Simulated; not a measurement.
# Tl4Mo2O8, r2SCAN: a self-consistent calculation at fixed positions

Program: an electronic-structure code (development build), plane waves with its own PAW datasets. The cell matches entry 2103606 of the Crystallography Open Database, at 0.998 times its volume per atom.

## Input

Lengths are in Å, energies in eV and positions fractional. Keys for the starting density, mixing and convergence are left out.

```yaml
crystal:
  lattice:
    - [5.279091, 3.206829, 0.0]
    - [5.279091, -3.206829, 0.0]
    - [0.147215, 0.0, -8.032463]
  atoms:
    - { symbol: Tl, position: [0.0, 0.0, 0.0] }
    - { symbol: Tl, position: [0.0506, 0.9494, 0.5] }
    - { symbol: Tl, position: [0.34068, 0.32648, 0.82233] }
    - { symbol: Tl, position: [0.67352, 0.65932, 0.17767] }
    - { symbol: Mo, position: [0.688, 0.6366, 0.6919] }
    - { symbol: Mo, position: [0.3634, 0.312, 0.3081] }
    - { symbol: O, position: [0.6401, 0.7421, 0.4901] }
    - { symbol: O, position: [0.2579, 0.3599, 0.5099] }
    - { symbol: O, position: [0.7957, 0.3297, 0.7127] }
    - { symbol: O, position: [0.6703, 0.2043, 0.2873] }
    - { symbol: O, position: [0.8826, 0.7226, 0.7833] }
    - { symbol: O, position: [0.2774, 0.1174, 0.2167] }
    - { symbol: O, position: [0.3989, 0.7685, 0.7993] }
    - { symbol: O, position: [0.2315, 0.6011, 0.2007] }
kpoints:
  mp_grid: { grid: [4, 4, 3], shift: [0.5, 0.5, 0.0] }
magnetization:
  spin_polarized: false
scf:
  occupations: { method: fermi_dirac }
  lower_state_search: "off"
hamiltonian:
  pseudopotentials: { kind: paw }
  xc: r2scan
basis:
  ecutwfc: 500
```

## Result

- Free energy: -60320.2203 eV per cell, -4308.5872 eV per atom (its zero depends on the PAW datasets)
- Energy extrapolated to zero smearing: -60320.2203 eV per cell
- Valence electrons: 128
- k-points at the start of the run: 16
- Spin: not polarised

Electrons near each atom are the smooth valence density's integral over a sphere (radii in Å: Tl 1.40, Mo 1.40, O 0.95). The spheres may overlap, only waves up to 11 Å⁻¹ are summed, and the values aren't ionic charges.

| Atom | Electrons |
|---|---|
| Tl 1 | 11.13 |
| Tl 2 | 11.11 |
| Tl 3 | 11.12 |
| Tl 4 | 11.12 |
| Mo 5 | 14.98 |
| Mo 6 | 14.98 |
| O 7 | 5.80 |
| O 8 | 5.80 |
| O 9 | 5.81 |
| O 10 | 5.81 |
| O 11 | 5.81 |
| O 12 | 5.81 |
| O 13 | 5.71 |
| O 14 | 5.71 |

Long-wave Fourier components of the smooth valence density, as the integral over the cell of the density times exp(-iG·r), in electrons:

| h k l | d, Å | Re | Im |
|---|---|---|---|
| 0 0 1 | 8.033 | -7.07 | 0.00 |
| 0 1 0 | 5.481 | -7.22 | 2.59 |
| 1 0 0 | 5.481 | -7.22 | -2.59 |
| 1 1 0 | 5.278 | -3.17 | 0.00 |
| 0 1 1 | 4.548 | -8.42 | -4.74 |
| 1 0 1 | 4.548 | -8.42 | 4.74 |
| 0 1 -1 | 4.508 | 15.3 | 7.61 |
| 1 0 -1 | 4.508 | 15.3 | -7.61 |
| 1 1 1 | 4.449 | 16.7 | 0.00 |
| 1 1 -1 | 4.375 | -6.39 | 0.00 |
| 0 0 2 | 4.016 | -24.1 | 0.00 |
| 0 1 2 | 3.255 | 37.4 | 9.67 |
| 1 0 2 | 3.255 | 37.4 | -9.67 |
| 0 1 -2 | 3.225 | 9.00 | 0.16 |

This state isn't known to be the ground state.
